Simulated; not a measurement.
# Zn2Tm2, a composed functional: a self-consistent calculation at fixed positions

Program: an electronic-structure code (development build), plane waves with its own PAW datasets. The cell is strained, with displaced atoms. It was generated, and needn't be a real material.

## Input

Lengths are in Å, energies in eV and positions fractional. Keys for the starting density, mixing and convergence are left out.

```yaml
crystal:
  lattice:
    - [6.933147, -0.063615, -0.040442]
    - [-0.031808, 3.526243, -0.053036]
    - [-0.020221, -0.053036, 3.45505]
  atoms:
    - { symbol: Zn, position: [0.249671, 0.502381, 0.481088] }
    - { symbol: Zn, position: [0.739692, 0.516501, 0.514318] }
    - { symbol: Tm, position: [0.012372, 0.977166, 0.00494] }
    - { symbol: Tm, position: [0.493355, 0.983136, 0.002191] }
kpoints:
  mp_grid: { grid: [3, 5, 5], shift: [0.0, 0.0, 0.5] }
magnetization:
  spin_polarized: false
scf:
  occupations: { method: fermi_dirac, width: 0.0184 }
  lower_state_search: "off"
hamiltonian:
  pseudopotentials: { kind: paw }
  xc: { exchange: { b88: 0.74, rpw86: 0.26 }, correlation: vwn5 }
basis:
  ecutwfc: 420
```

## Result

- Free energy: -32804.7773 eV per cell, -8201.1943 eV per atom (its zero depends on the PAW datasets)
- Energy extrapolated to zero smearing: -32804.7610 eV per cell
- Valence electrons: 70
- k-points at the start of the run: 38
- Spin: not polarised

Electrons near each atom are the smooth valence density's integral over a sphere (radii in Å: Zn 1.40, Tm 1.40). The spheres may overlap, only waves up to 11 Å⁻¹ are summed, and the values aren't ionic charges.

| Atom | Electrons |
|---|---|
| Zn 1 | 11.36 |
| Zn 2 | 11.29 |
| Tm 3 | 20.97 |
| Tm 4 | 20.97 |

Long-wave Fourier components of the smooth valence density, as its integral over the cell times exp(-iG·r), in electrons:

| h k l | d, Å | Re | Im |
|---|---|---|---|
| 1 0 0 | 6.932 | -0.74 | -2.55 |
| 0 1 0 | 3.525 | 15.7 | 5.40 |
| 2 0 0 | 3.466 | 15.6 | -2.45 |
| 0 0 1 | 3.454 | 15.9 | -1.03 |
| 1 -1 0 | 3.166 | 0.95 | -2.41 |
| 1 1 0 | 3.119 | -0.09 | -1.31 |
| 1 0 -1 | 3.106 | 2.36 | -1.61 |
| 1 0 1 | 3.076 | -1.36 | -2.26 |
| 0 1 -1 | 2.505 | 42.9 | 3.01 |
| 2 -1 0 | 2.494 | 42.4 | -2.56 |
| 2 0 -1 | 2.461 | 42.4 | 0.40 |
| 2 1 0 | 2.449 | 42.4 | 2.56 |
| 2 0 1 | 2.432 | 42.1 | -0.40 |
| 0 1 1 | 2.430 | 42.1 | 2.16 |

This state isn't known to be the ground state.
